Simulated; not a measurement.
# CdCl2, PBE: a self-consistent calculation at fixed positions

Program: an electronic-structure code (development build), plane waves with its own PAW datasets. The cell matches entry 1011332 of the Crystallography Open Database, at 0.982 times its volume per atom.

## Input

Lengths are in Å, energies in eV and positions fractional. Keys for the starting density, mixing and convergence are left out.

```yaml
crystal:
  lattice:
    - [1.184377, -3.6419, 0.0]
    - [0.0, 2.013533, -3.257589]
    - [6.19151, 0.0, 0.0]
  atoms:
    - { symbol: Cd, position: [0.0, 0.0, 0.0] }
    - { symbol: Cl, position: [0.5, 0.75, 0.75] }
    - { symbol: Cl, position: [0.5, 0.25, 0.25] }
kpoints:
  mp_grid: { grid: [6, 6, 3], shift: [0.5, 0.0, 0.5] }
magnetization:
  spin_polarized: false
scf:
  occupations: { method: fermi_dirac }
  lower_state_search: "off"
hamiltonian:
  pseudopotentials: { kind: paw }
  xc: pbe
basis:
  ecutwfc: 420
```

## Result

- Free energy: -10416.7030 eV per cell, -3472.2343 eV per atom (its zero depends on the PAW datasets)
- Energy extrapolated to zero smearing: -10416.7030 eV per cell
- Valence electrons: 34
- k-points at the start of the run: 33
- Spin: not polarised

Electrons near each atom are the smooth valence density's integral over a sphere (radii in Å: Cd 1.40, Cl 1.28). The spheres may overlap, only waves up to 11 Å⁻¹ are summed, and the values aren't ionic charges.

| Atom | Electrons |
|---|---|
| Cd 1 | 18.60 |
| Cl 2 | 6.21 |
| Cl 3 | 6.21 |

Long-wave Fourier components of the smooth valence density, as its integral over the cell times exp(-iG·r), in electrons:

| h k l | d, Å | Re | Im |
|---|---|---|---|
| 0 0 1 | 5.783 | 17.5 | 0.00 |
| 1 0 1 | 3.258 | 14.1 | 0.00 |
| 0 1 0 | 3.258 | 14.1 | 0.00 |
| 1 -1 0 | 3.258 | 14.1 | 0.00 |
| 1 0 0 | 3.098 | 6.36 | 0.00 |
| 0 1 1 | 3.098 | 6.36 | 0.00 |
| 1 -1 1 | 3.098 | 6.36 | 0.00 |
| 0 0 2 | 2.892 | 6.52 | 0.00 |
| 0 1 -1 | 2.635 | 17.9 | 0.00 |
| 1 -1 -1 | 2.635 | 17.9 | 0.00 |
| 1 0 2 | 2.635 | 17.9 | 0.00 |
| 1 0 -1 | 2.398 | 11.2 | 0.00 |
| 1 -1 2 | 2.398 | 11.2 | 0.00 |
| 0 1 2 | 2.398 | 11.2 | 0.00 |

This state isn't known to be the ground state.
